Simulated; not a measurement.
# In4Sr2As4, PBE: a self-consistent calculation at fixed positions

Program: an electronic-structure code (development build), plane waves with its own PAW datasets. The cell is strained, with displaced atoms. It was generated, and needn't be a real material.

## Input

Lengths are in Å, energies in eV and positions fractional. Keys for the starting density, mixing and convergence are left out.

```yaml
crystal:
  lattice:
    - [2.087814, 3.618881, 0.003966]
    - [-2.083, 3.616101, -0.003419]
    - [0.031676, 0.001354, 17.817316]
  atoms:
    - { symbol: In, position: [0.366341, 0.308575, 0.176753] }
    - { symbol: In, position: [0.685264, 0.634963, 0.677149] }
    - { symbol: In, position: [0.343377, 0.355206, 0.326564] }
    - { symbol: In, position: [0.679916, 0.639593, 0.832632] }
    - { symbol: Sr, position: [0.034489, 0.004497, 0.000329] }
    - { symbol: Sr, position: [0.020187, 0.998452, 0.502703] }
    - { symbol: As, position: [0.371244, 0.317582, 0.613685] }
    - { symbol: As, position: [0.677049, 0.664245, 0.110687] }
    - { symbol: As, position: [0.317295, 0.352312, 0.889751] }
    - { symbol: As, position: [0.66126, 0.646605, 0.392289] }
kpoints:
  mp_grid: { grid: [5, 5, 1], shift: [0.0, 0.0, 0.5] }
magnetization:
  spin_polarized: false
scf:
  occupations: { method: fermi_dirac }
  lower_state_search: "off"
hamiltonian:
  pseudopotentials: { kind: paw }
  xc: pbe
basis:
  ecutwfc: 420
```

## Result

- Free energy: -48909.7713 eV per cell, -4890.9771 eV per atom (its zero depends on the PAW datasets)
- Energy extrapolated to zero smearing: -48909.7706 eV per cell
- Valence electrons: 132
- k-points at the start of the run: 13
- Spin: not polarised

Electrons near each atom are the smooth valence density's integral over a sphere (radii in Å: In 1.40, Sr 1.40, As 1.40). The spheres may overlap, only waves up to 11 Å⁻¹ are summed, and the values aren't ionic charges.

| Atom | Electrons |
|---|---|
| In 1 | 11.54 |
| In 2 | 11.54 |
| In 3 | 11.55 |
| In 4 | 11.59 |
| Sr 5 | 8.09 |
| Sr 6 | 8.08 |
| As 7 | 14.21 |
| As 8 | 14.19 |
| As 9 | 14.27 |
| As 10 | 14.22 |

Long-wave Fourier components of the smooth valence density, as the integral over the cell of the density times exp(-iG·r), in electrons:

| h k l | d, Å | Re | Im |
|---|---|---|---|
| 0 0 1 | 17.817 | 0.48 | 0.32 |
| 0 0 2 | 8.909 | 0.40 | 0.56 |
| 0 0 3 | 5.939 | 0.00 | 0.80 |
| 0 0 4 | 4.454 | -46.0 | 2.49 |
| 1 1 0 | 3.618 | -23.1 | -1.46 |
| 1 0 0 | 3.615 | -30.3 | 1.44 |
| 0 1 0 | 3.611 | -32.8 | -2.52 |
| 0 0 5 | 3.563 | -1.48 | -2.29 |
| 1 0 1 | 3.545 | 0.64 | 0.98 |
| 1 1 1 | 3.545 | -1.14 | -1.12 |
| 1 1 -1 | 3.545 | -5.57 | -0.56 |
| 0 1 -1 | 3.541 | 0.66 | 2.79 |
| 1 0 -1 | 3.541 | 4.12 | -3.20 |
| 0 1 1 | 3.537 | -0.61 | -0.66 |

This state isn't known to be the ground state.
